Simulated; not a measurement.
# VAs, r2SCAN +U with spin-orbit coupling: a self-consistent calculation at fixed positions

Program: an electronic-structure code (development build), plane waves with its own PAW datasets. The cell is a known structure type with other elements put in, then strained and with its atoms displaced. It was generated, and needn't be a real material.

## Input

Lengths are in Å, energies in eV and positions fractional. Keys for the starting density, mixing and convergence are left out.

```yaml
crystal:
  lattice:
    - [3.242494, 0.016896, 0.044316]
    - [-1.606614, 2.84908, -0.044006]
    - [0.043876, -0.024978, 3.209152]
  atoms:
    - { symbol: V, position: [0.954229, 0.978145, 0.026966], spin: 2, spin_axis: [0.01367, -0.00778, 0.99988] }
    - { symbol: As, position: [0.365145, 0.642479, 0.498337] }
kpoints:
  mp_grid: { grid: [6, 6, 6], shift: [0.5, 0.5, 0.0] }
magnetization:
  noncollinear: true
  spin_orbit: true
scf:
  occupations: { method: fermi_dirac }
hamiltonian:
  pseudopotentials: { kind: paw_fr }
  xc: r2scan
  hubbard:
    projectors: all-electron-ortho-atomic
    sites: [{ species: V, l: d, u_eff: 6.49 }]
basis:
  ecutwfc: 500
```

## Result

- Free energy: -7773.1938 eV per cell, -3886.5969 eV per atom (its zero depends on the PAW datasets)
- Energy extrapolated to zero smearing: -7773.1873 eV per cell
- Valence electrons: 28
- k-points at the start of the run: 216
- Spin: spinor wavefunctions
- Total spin moment of the cell: about (0.0, 0.0, 2.2) μB

Electrons near each atom are the smooth valence density's integral over a sphere (radii in Å: V 1.40, As 1.40). The spheres may overlap, only waves up to 11 Å⁻¹ are summed, and the values aren't ionic charges. The spin moments are the program's own, under a smooth weight round each atom that overlaps its neighbours', so an atom can show some of a neighbour's spin and they needn't add up to the total.

| Atom | Electrons | Spin moment (x, y, z), μB |
|---|---|---|
| V 1 | 12.56 | 0.03, -0.02, 2.27 |
| As 2 | 14.68 | 0.00, 0.00, -0.29 |

Eigenvalues of the Hubbard occupation matrices (spin and orbital together):

- V 1 3d: 0.04 0.06 0.07 0.11 0.16 0.22 0.64 0.82 0.89 0.92

Long-wave Fourier components of the smooth valence density, as its integral over the cell times exp(-iG·r), in electrons:

| h k l | d, Å | Re | Im |
|---|---|---|---|
| 0 0 1 | 3.208 | -1.89 | -1.62 |
| 0 1 0 | 2.857 | 1.89 | 8.77 |
| 1 0 0 | 2.832 | 1.23 | -5.00 |
| 1 -1 0 | 2.807 | 6.29 | 10.8 |
| 0 1 -1 | 2.150 | 10.7 | -4.12 |
| 1 -1 1 | 2.146 | 7.72 | -7.69 |
| 1 0 1 | 2.140 | 11.2 | 6.49 |
| 0 1 1 | 2.117 | 11.0 | -6.03 |
| 1 0 -1 | 2.106 | 10.6 | 8.25 |
| 1 -1 -1 | 2.080 | 6.98 | -5.41 |
| 1 1 0 | 1.650 | 9.61 | 1.50 |
| 1 -2 0 | 1.635 | 9.31 | -2.70 |
| 2 -1 0 | 1.621 | 8.61 | -1.15 |
| 0 0 2 | 1.604 | 9.56 | -1.31 |

This state isn't known to be the ground state.
